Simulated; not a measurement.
# O3Ta3Ge3, PBE: a self-consistent calculation at fixed positions

Program: an electronic-structure code (development build), plane waves with its own PAW datasets. The cell is a known structure type with other elements put in, then strained and with its atoms displaced. It was generated, and needn't be a real material.

## Input

Lengths are in Å, energies in eV and positions fractional. Keys for the starting density, mixing and convergence are left out.

```yaml
crystal:
  lattice:
    - [8.266844, 0.135759, -0.042084]
    - [-4.015852, 6.976832, 0.241423]
    - [-0.023258, 0.14064, 4.720763]
  atoms:
    - { symbol: O, position: [0.000768, 0.007117, 0.510888] }
    - { symbol: Ta, position: [0.00439, 0.997407, 0.96571] }
    - { symbol: O, position: [0.331346, 0.678913, 0.490426] }
    - { symbol: O, position: [0.647823, 0.339991, 0.505826] }
    - { symbol: Ta, position: [0.346429, 0.669584, 0.006402] }
    - { symbol: Ta, position: [0.667976, 0.345251, 0.024048] }
    - { symbol: Ge, position: [0.496018, 0.995653, 0.998438] }
    - { symbol: Ge, position: [0.48909, 0.488247, 0.997111] }
    - { symbol: Ge, position: [0.020189, 0.51157, 0.023921] }
kpoints:
  mp_grid: { grid: [3, 3, 4], shift: [0.5, 0.0, 0.0] }
magnetization:
  spin_polarized: false
scf:
  occupations: { method: fermi_dirac }
  lower_state_search: "off"
hamiltonian:
  pseudopotentials: { kind: paw }
  xc: pbe
basis:
  ecutwfc: 420
```

## Result

- Free energy: -44369.7233 eV per cell, -4929.9693 eV per atom (its zero depends on the PAW datasets)
- Energy extrapolated to zero smearing: -44369.5321 eV per cell
- Valence electrons: 99
- k-points at the start of the run: 19
- Spin: not polarised

Electrons near each atom are the smooth valence density's integral over a sphere (radii in Å: O 0.95, Ta 1.40, Ge 1.40). The spheres may overlap, only waves up to 11 Å⁻¹ are summed, and the values aren't ionic charges.

| Atom | Electrons |
|---|---|
| O 1 | 5.43 |
| Ta 2 | 10.51 |
| O 3 | 5.38 |
| O 4 | 5.40 |
| Ta 5 | 11.37 |
| Ta 6 | 11.18 |
| Ge 7 | 13.04 |
| Ge 8 | 13.30 |
| Ge 9 | 12.93 |

Long-wave Fourier components of the smooth valence density, as its integral over the cell times exp(-iG·r), in electrons:

| h k l | d, Å | Re | Im |
|---|---|---|---|
| 1 0 0 | 7.231 | -14.4 | -3.08 |
| 0 1 0 | 7.032 | -13.3 | 1.16 |
| 1 -1 0 | 7.022 | -11.3 | -0.27 |
| 0 0 1 | 4.714 | 46.9 | -0.92 |
| 1 1 0 | 4.138 | 30.3 | 1.37 |
| 2 -1 0 | 4.131 | 29.9 | 2.38 |
| 0 1 1 | 4.031 | -12.2 | 5.64 |
| 1 -2 0 | 4.020 | 29.3 | 4.05 |
| 1 -1 -1 | 3.989 | -10.5 | -4.10 |
| 1 0 1 | 3.988 | -11.6 | -0.84 |
| 1 0 -1 | 3.911 | -12.0 | -3.11 |
| 1 -1 1 | 3.843 | -10.8 | 5.40 |
| 0 1 -1 | 3.809 | -11.5 | -3.72 |
| 2 0 0 | 3.616 | 33.0 | -1.01 |

This state isn't known to be the ground state.
